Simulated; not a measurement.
# Pr2Cr2O8, PBE: a self-consistent calculation at fixed positions

Program: an electronic-structure code (development build), plane waves with its own PAW datasets. The cell is strained, with displaced atoms. It was generated, and needn't be a real material.

## Input

Lengths are in Å, energies in eV and positions fractional. Keys for the starting density, mixing and convergence are left out.

```yaml
crystal:
  lattice:
    - [-3.66038, 3.470786, 3.216669]
    - [3.566898, -3.479416, 3.119725]
    - [3.629939, 3.448975, -3.226528]
  atoms:
    - { symbol: Pr, position: [0.994172, 0.984074, 0.975572] }
    - { symbol: Pr, position: [0.740851, 0.231465, 0.492499] }
    - { symbol: Cr, position: [0.494892, 0.497268, 0.998956] }
    - { symbol: Cr, position: [0.238378, 0.731556, 0.476725] }
    - { symbol: O, position: [0.513218, 0.336363, 0.187846] }
    - { symbol: O, position: [0.08503, 0.395142, 0.313474] }
    - { symbol: O, position: [0.147355, 0.340182, 0.811919] }
    - { symbol: O, position: [0.095033, 0.760103, 0.682637] }
    - { symbol: O, position: [0.236036, 0.935292, 0.327068] }
    - { symbol: O, position: [0.661743, 0.469252, 0.806143] }
    - { symbol: O, position: [0.599195, 0.917605, 0.683421] }
    - { symbol: O, position: [0.664492, 0.857212, 0.183724] }
kpoints:
  mp_grid: { grid: [4, 4, 4], shift: [0.5, 0.0, 0.0] }
magnetization:
  spin_polarized: false
scf:
  occupations: { method: fermi_dirac }
  lower_state_search: "off"
hamiltonian:
  pseudopotentials: { kind: paw }
  xc: pbe
basis:
  ecutwfc: 420
```

## Result

- Free energy: -25173.8416 eV per cell, -2097.8201 eV per atom (its zero depends on the PAW datasets)
- Energy extrapolated to zero smearing: -25173.4536 eV per cell
- Valence electrons: 102
- k-points at the start of the run: 32
- Spin: not polarised

Electrons near each atom are the smooth valence density's integral over a sphere (radii in Å: Pr 1.40, Cr 1.40, O 0.95). The spheres may overlap, only waves up to 11 Å⁻¹ are summed, and the values aren't ionic charges.

| Atom | Electrons |
|---|---|
| Pr 1 | 10.53 |
| Pr 2 | 10.59 |
| Cr 3 | 16.24 |
| Cr 4 | 16.56 |
| O 5 | 5.78 |
| O 6 | 5.81 |
| O 7 | 5.80 |
| O 8 | 5.71 |
| O 9 | 5.78 |
| O 10 | 5.68 |
| O 11 | 5.77 |
| O 12 | 5.74 |

Long-wave Fourier components of the smooth valence density, as its integral over the cell times exp(-iG·r), in electrons:

| h k l | d, Å | Re | Im |
|---|---|---|---|
| 1 -1 0 | 5.009 | -0.58 | 0.97 |
| 0 0 1 | 4.966 | -0.86 | -0.34 |
| 1 0 -1 | 4.825 | -3.64 | 3.56 |
| 0 1 0 | 4.686 | -4.84 | 4.21 |
| 0 1 -1 | 4.679 | -5.20 | -4.34 |
| 1 0 0 | 4.665 | -4.90 | -5.28 |
| 1 -1 -1 | 3.597 | 40.0 | -1.89 |
| 1 -1 1 | 3.460 | 39.3 | 0.94 |
| 1 1 -1 | 3.167 | 0.37 | -1.13 |
| 2 -1 -1 | 2.888 | -9.82 | -12.3 |
| 1 0 -2 | 2.874 | -12.3 | -12.2 |
| 1 -2 0 | 2.830 | -9.32 | 10.1 |
| 2 -1 0 | 2.817 | -11.3 | 10.2 |
| 0 1 1 | 2.811 | -9.63 | -9.73 |

This state isn't known to be the ground state.
